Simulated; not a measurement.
# Pr4Hg4, BLYP: a self-consistent calculation at fixed positions

Program: an electronic-structure code (development build), plane waves with its own PAW datasets. The cell is strained, with displaced atoms. It was generated, and needn't be a real material.

## Input

Lengths are in Å, energies in eV and positions fractional. Keys for the starting density, mixing and convergence are left out.

```yaml
crystal:
  lattice:
    - [7.288262, -0.068164, 0.120563]
    - [-0.068164, 7.455235, 0.143668]
    - [0.060282, 0.071834, 3.67167]
  atoms:
    - { symbol: Pr, position: [0.244853, 0.23353, 0.512089] }
    - { symbol: Pr, position: [0.260634, 0.746299, 0.487758] }
    - { symbol: Pr, position: [0.747311, 0.24465, 0.500697] }
    - { symbol: Pr, position: [0.74789, 0.742446, 0.49697] }
    - { symbol: Hg, position: [0.999133, 0.988691, 0.002061] }
    - { symbol: Hg, position: [0.987205, 0.500262, 0.980502] }
    - { symbol: Hg, position: [0.499167, 0.999424, 0.001373] }
    - { symbol: Hg, position: [0.50223, 0.502282, 0.996944] }
kpoints:
  mp_grid: { grid: [3, 3, 5], shift: [0.5, 0.0, 0.0] }
magnetization:
  spin_polarized: false
scf:
  occupations: { method: fermi_dirac }
  lower_state_search: "off"
hamiltonian:
  pseudopotentials: { kind: paw }
  xc: blyp
basis:
  ecutwfc: 420
```

## Result

- Free energy: -83179.7597 eV per cell, -10397.4700 eV per atom (its zero depends on the PAW datasets)
- Energy extrapolated to zero smearing: -83178.8262 eV per cell
- Valence electrons: 132
- k-points at the start of the run: 23
- Spin: not polarised

Electrons near each atom are the smooth valence density's integral over a sphere (radii in Å: Pr 1.40, Hg 1.40). The spheres may overlap, only waves up to 11 Å⁻¹ are summed, and the values aren't ionic charges.

| Atom | Electrons |
|---|---|
| Pr 1 | 10.51 |
| Pr 2 | 10.52 |
| Pr 3 | 10.52 |
| Pr 4 | 10.54 |
| Hg 5 | 18.80 |
| Hg 6 | 18.78 |
| Hg 7 | 18.82 |
| Hg 8 | 18.80 |

Long-wave Fourier components of the smooth valence density, as its integral over the cell times exp(-iG·r), in electrons:

| h k l | d, Å | Re | Im |
|---|---|---|---|
| 0 1 0 | 7.450 | 0.69 | 1.72 |
| 1 0 0 | 7.284 | -0.77 | 1.76 |
| 1 -1 0 | 5.260 | 0.03 | -2.52 |
| 1 1 0 | 5.158 | 0.08 | -2.47 |
| 0 2 0 | 3.725 | 29.3 | -1.33 |
| 0 0 1 | 3.668 | 29.2 | 1.63 |
| 2 0 0 | 3.642 | 29.1 | 2.28 |
| 0 1 1 | 3.343 | 0.79 | -0.96 |
| 1 -2 0 | 3.343 | 0.84 | -1.02 |
| 1 0 1 | 3.321 | 0.23 | 2.60 |
| 2 -1 0 | 3.297 | 1.03 | -2.79 |
| 1 2 0 | 3.291 | -0.32 | 3.30 |
| 2 1 0 | 3.247 | -1.57 | -0.33 |
| 0 1 -1 | 3.241 | -1.45 | 3.28 |

This state isn't known to be the ground state.
